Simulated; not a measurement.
# ThTe, a composed functional: a self-consistent calculation at fixed positions

Program: an electronic-structure code (development build), plane waves with its own PAW datasets. The cell is a known structure type with other elements put in, at an estimated volume. It was generated, and needn't be a real material.

## Input

Lengths are in Å, energies in eV and positions fractional. Keys for the starting density, mixing and convergence are left out.

```yaml
crystal:
  lattice:
    - [0.0, 3.185714, 3.185714]
    - [3.185714, 0.0, 3.185714]
    - [3.185714, 3.185714, 0.0]
  atoms:
    - { symbol: Th, position: [0.0, 0.0, 0.0] }
    - { symbol: Te, position: [0.5, 0.5, 0.5] }
kpoints:
  mp_grid: { grid: [5, 5, 5], shift: [0.0, 0.0, 0.0] }
magnetization:
  spin_polarized: false
scf:
  occupations: { method: fermi_dirac, width: 0.0131 }
  lower_state_search: "off"
hamiltonian:
  pseudopotentials: { kind: paw }
  xc: { exchange: r2scan, correlation: pbe }
basis:
  ecutwfc: 500
```

## Result

- Free energy: -20239.2227 eV per cell, -10119.6113 eV per atom (its zero depends on the PAW datasets)
- Energy extrapolated to zero smearing: -20239.2210 eV per cell
- Valence electrons: 28
- k-points at the start of the run: 10
- Spin: not polarised

Electrons near each atom are the smooth valence density's integral over a sphere (radii in Å: Th 1.40, Te 1.40). The spheres may overlap, only waves up to 11 Å⁻¹ are summed, and the values aren't ionic charges.

| Atom | Electrons |
|---|---|
| Th 1 | 8.50 |
| Te 2 | 14.33 |

Long-wave Fourier components of the smooth valence density, as the integral over the cell of the density times exp(-iG·r), in electrons:

| h k l | d, Å | Re | Im |
|---|---|---|---|
| 0 0 1 | 3.679 | -5.66 | 0.00 |
| 0 1 0 | 3.679 | -5.66 | 0.00 |
| 1 0 0 | 3.679 | -5.66 | 0.00 |
| 1 1 1 | 3.679 | -5.66 | 0.00 |
| 0 1 1 | 3.186 | 14.1 | 0.00 |
| 1 0 1 | 3.186 | 14.1 | 0.00 |
| 1 1 0 | 3.186 | 14.1 | 0.00 |
| 0 1 -1 | 2.253 | 8.70 | 0.00 |
| 1 0 -1 | 2.253 | 8.70 | 0.00 |
| 1 1 2 | 2.253 | 8.70 | 0.00 |
| 1 -1 0 | 2.253 | 8.70 | 0.00 |
| 1 2 1 | 2.253 | 8.70 | 0.00 |
| 2 1 1 | 2.253 | 8.70 | 0.00 |
| 1 1 -1 | 1.921 | -4.74 | 0.00 |

This state isn't known to be the ground state.
